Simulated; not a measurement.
# O6W2, PBE: a self-consistent calculation at fixed positions

Program: an electronic-structure code (development build), plane waves with its own PAW datasets. The cell is strained, with displaced atoms. It was generated, and needn't be a real material.

## Input

Lengths are in Å, energies in eV and positions fractional. Keys for the starting density, mixing and convergence are left out.

```yaml
crystal:
  lattice:
    - [5.75858768, -0.0365649, 0.0533767]
    - [-0.0365649, 5.60193047, 0.02621711]
    - [0.03596541, 0.01766518, 3.80182414]
  atoms:
    - { symbol: O, position: [0.25548872, 0.24961072, 0.48345707] }
    - { symbol: O, position: [0.74854864, 0.74114449, 0.52424471] }
    - { symbol: W, position: [0.25525631, 0.26376139, 0.94943791] }
    - { symbol: W, position: [0.7552112, 0.76838425, 0.0776004] }
    - { symbol: O, position: [0.00399961, 0.00366265, 0.99589175] }
    - { symbol: O, position: [0.48779662, 0.00227787, 0.99515236] }
    - { symbol: O, position: [0.47428185, 0.50566482, 0.0137072] }
    - { symbol: O, position: [0.00221221, 0.50241447, 0.009681] }
kpoints:
  mp_grid: { grid: [3, 3, 5], shift: [0.0, 0.5, 0.0] }
magnetization:
  spin_polarized: true
  magnetic_field: -4.99
scf:
  occupations: { method: methfessel_paxton, width: 0.0109 }
hamiltonian:
  pseudopotentials: { kind: paw }
  xc: pbe
basis:
  ecutwfc: 420
```

## Result

- Free energy: -24175.1806 eV per cell, -3021.8976 eV per atom (its zero depends on the PAW datasets)
- Energy extrapolated to zero smearing: -24175.1806 eV per cell
- Valence electrons: 64
- k-points at the start of the run: 23
- Spin: collinear, with every site's spin moment under 0.01 μB

Electrons near each atom are the smooth valence density's integral over a sphere (radii in Å: O 0.95, W 1.40). The spheres may overlap, only waves up to 11 Å⁻¹ are summed, and the values aren't ionic charges.

| Atom | Electrons |
|---|---|
| O 1 | 5.83 |
| O 2 | 5.86 |
| W 3 | 13.24 |
| W 4 | 13.01 |
| O 5 | 5.67 |
| O 6 | 5.64 |
| O 7 | 5.69 |
| O 8 | 5.63 |

Long-wave Fourier components of the smooth valence density, as its integral over the cell times exp(-iG·r), in electrons:

| h k l | d, Å | Re | Im |
|---|---|---|---|
| 1 0 0 | 5.758 | -0.16 | -1.62 |
| 0 1 0 | 5.601 | 0.01 | -0.02 |
| 1 -1 0 | 4.041 | 28.3 | 1.34 |
| 1 1 0 | 3.989 | -28.1 | 2.55 |
| 0 0 1 | 3.801 | 26.1 | -1.58 |
| 1 0 1 | 3.200 | 4.98 | -1.82 |
| 0 1 1 | 3.159 | 5.13 | -0.12 |
| 1 0 -1 | 3.145 | -4.38 | -1.59 |
| 0 1 -1 | 3.131 | -4.27 | -0.68 |
| 2 0 0 | 2.879 | -5.02 | 2.89 |
| 0 2 0 | 2.801 | -4.29 | 1.48 |
| 1 1 1 | 2.780 | -3.03 | 2.68 |
| 1 -1 1 | 2.778 | 3.57 | 0.64 |
| 1 -1 -1 | 2.760 | 3.06 | 2.50 |

This state isn't known to be the ground state.
